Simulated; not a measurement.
# Gd3Cd3Si3, a composed functional: a self-consistent calculation at fixed positions

Program: an electronic-structure code (development build), plane waves with its own PAW datasets. The cell is a known structure type with other elements put in, at an estimated volume. It was generated, and needn't be a real material.

## Input

Lengths are in Å, energies in eV and positions fractional. Keys for the starting density, mixing and convergence are left out.

```yaml
crystal:
  lattice:
    - [7.325584, 0.0, 0.0]
    - [-3.662792, 6.344143, 0.0]
    - [0.0, 0.0, 4.328754]
  atoms:
    - { symbol: Gd, position: [0.41674, 0.0, 0.0] }
    - { symbol: Gd, position: [0.58326, 0.58326, 0.0] }
    - { symbol: Gd, position: [0.0, 0.41674, 0.0] }
    - { symbol: Cd, position: [0.75131, 0.0, 0.5] }
    - { symbol: Cd, position: [0.24869, 0.24869, 0.5] }
    - { symbol: Cd, position: [0.0, 0.75131, 0.5] }
    - { symbol: Si, position: [0.6667, 0.3333, 0.5] }
    - { symbol: Si, position: [0.3333, 0.6667, 0.5] }
    - { symbol: Si, position: [0.0, 0.0, 0.0] }
kpoints:
  mp_grid: { grid: [3, 3, 4], shift: [0.0, 0.0, 0.5] }
magnetization:
  spin_polarized: false
scf:
  occupations: { method: fermi_dirac }
  lower_state_search: standard
hamiltonian:
  pseudopotentials: { kind: paw }
  xc: { exchange: r2scan, correlation: pbesol }
basis:
  ecutwfc: 500
```

## Result

- Free energy: -54808.7774 eV per cell, -6089.8642 eV per atom (its zero depends on the PAW datasets)
- Energy extrapolated to zero smearing: -54808.6676 eV per cell
- Valence electrons: 126
- k-points at the start of the run: 18 (the crystal's symmetry wasn't imposed)
- Spin: not polarised

Electrons near each atom are the smooth valence density's integral over a sphere (radii in Å: Gd 1.40, Cd 1.40, Si 1.40). The spheres may overlap, only waves up to 11 Å⁻¹ are summed, and the values aren't ionic charges.

| Atom | Electrons |
|---|---|
| Gd 1 | 15.87 |
| Gd 2 | 15.88 |
| Gd 3 | 15.87 |
| Cd 4 | 18.83 |
| Cd 5 | 18.83 |
| Cd 6 | 18.83 |
| Si 7 | 3.33 |
| Si 8 | 3.33 |
| Si 9 | 3.29 |

Long-wave Fourier components of the smooth valence density, as its integral over the cell times exp(-iG·r), in electrons:

| h k l | d, Å | Re | Im |
|---|---|---|---|
| 0 1 0 | 6.344 | 6.91 | 0.00 |
| 1 0 0 | 6.344 | 6.91 | 0.00 |
| 1 -1 0 | 6.344 | 6.90 | 0.00 |
| 0 0 1 | 4.329 | -10.7 | 0.00 |
| 1 1 0 | 3.663 | -24.5 | 7.14 |
| 1 -2 0 | 3.663 | -24.5 | 7.14 |
| 2 -1 0 | 3.663 | -24.5 | -7.14 |
| 0 1 1 | 3.576 | -20.6 | 0.00 |
| 0 1 -1 | 3.576 | -20.6 | 0.00 |
| 1 0 1 | 3.576 | -20.6 | 0.00 |
| 1 0 -1 | 3.576 | -20.6 | 0.00 |
| 1 -1 1 | 3.576 | -20.6 | 0.00 |
| 1 -1 -1 | 3.576 | -20.6 | 0.00 |
| 0 2 0 | 3.172 | 7.98 | 0.02 |

This state isn't known to be the ground state.
